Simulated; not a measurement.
# BeTe, r2SCAN: a self-consistent calculation at fixed positions

Program: an electronic-structure code (development build), plane waves with its own PAW datasets. The cell is strained, with displaced atoms. It was generated, and needn't be a real material.

## Input

Lengths are in Å, energies in eV and positions fractional. Keys for the starting density, mixing and convergence are left out.

```yaml
crystal:
  lattice:
    - [0.005346, 2.756576, 2.754128]
    - [2.745626, 0.01256, 2.746914]
    - [2.750933, 2.75467, 0.007252]
  atoms:
    - { symbol: Be, position: [0.006046, 0.002505, 0.975676] }
    - { symbol: Te, position: [0.241821, 0.249827, 0.232756] }
kpoints:
  mp_grid: { grid: [6, 6, 6], shift: [0.0, 0.0, 0.0] }
magnetization:
  spin_polarized: false
scf:
  occupations: { method: methfessel_paxton, width: 0.258 }
  lower_state_search: "off"
hamiltonian:
  pseudopotentials: { kind: paw }
  xc: r2scan
basis:
  ecutwfc: 500
```

## Result

- Free energy: -7089.0052 eV per cell, -3544.5026 eV per atom (its zero depends on the PAW datasets)
- Energy extrapolated to zero smearing: -7089.0052 eV per cell
- Valence electrons: 18
- k-points at the start of the run: 112
- Spin: not polarised

Electrons near each atom are the smooth valence density's integral over a sphere (radii in Å: Be 1.31, Te 1.40). The spheres may overlap, only waves up to 11 Å⁻¹ are summed, and the values aren't ionic charges.

| Atom | Electrons |
|---|---|
| Be 1 | 2.09 |
| Te 2 | 14.38 |

Long-wave Fourier components of the smooth valence density, as its integral over the cell times exp(-iG·r), in electrons:

| h k l | d, Å | Re | Im |
|---|---|---|---|
| 1 1 1 | 3.182 | -0.93 | 9.86 |
| 1 0 0 | 3.174 | 1.17 | -9.90 |
| 0 0 1 | 3.171 | 1.72 | -9.73 |
| 0 1 0 | 3.163 | 0.67 | -9.88 |
| 1 0 1 | 2.749 | -8.16 | -1.33 |
| 1 1 0 | 2.747 | -8.26 | -0.48 |
| 0 1 1 | 2.746 | -8.22 | -0.89 |
| 2 1 1 | 1.948 | 5.64 | 1.21 |
| 1 1 2 | 1.946 | 5.53 | 1.53 |
| 1 0 -1 | 1.942 | 5.73 | -0.34 |
| 1 2 1 | 1.942 | 5.65 | 0.92 |
| 1 -1 0 | 1.939 | 5.72 | 0.28 |
| 0 1 -1 | 1.938 | 5.68 | -0.61 |
| 2 1 2 | 1.662 | 1.31 | -4.28 |

This state isn't known to be the ground state.
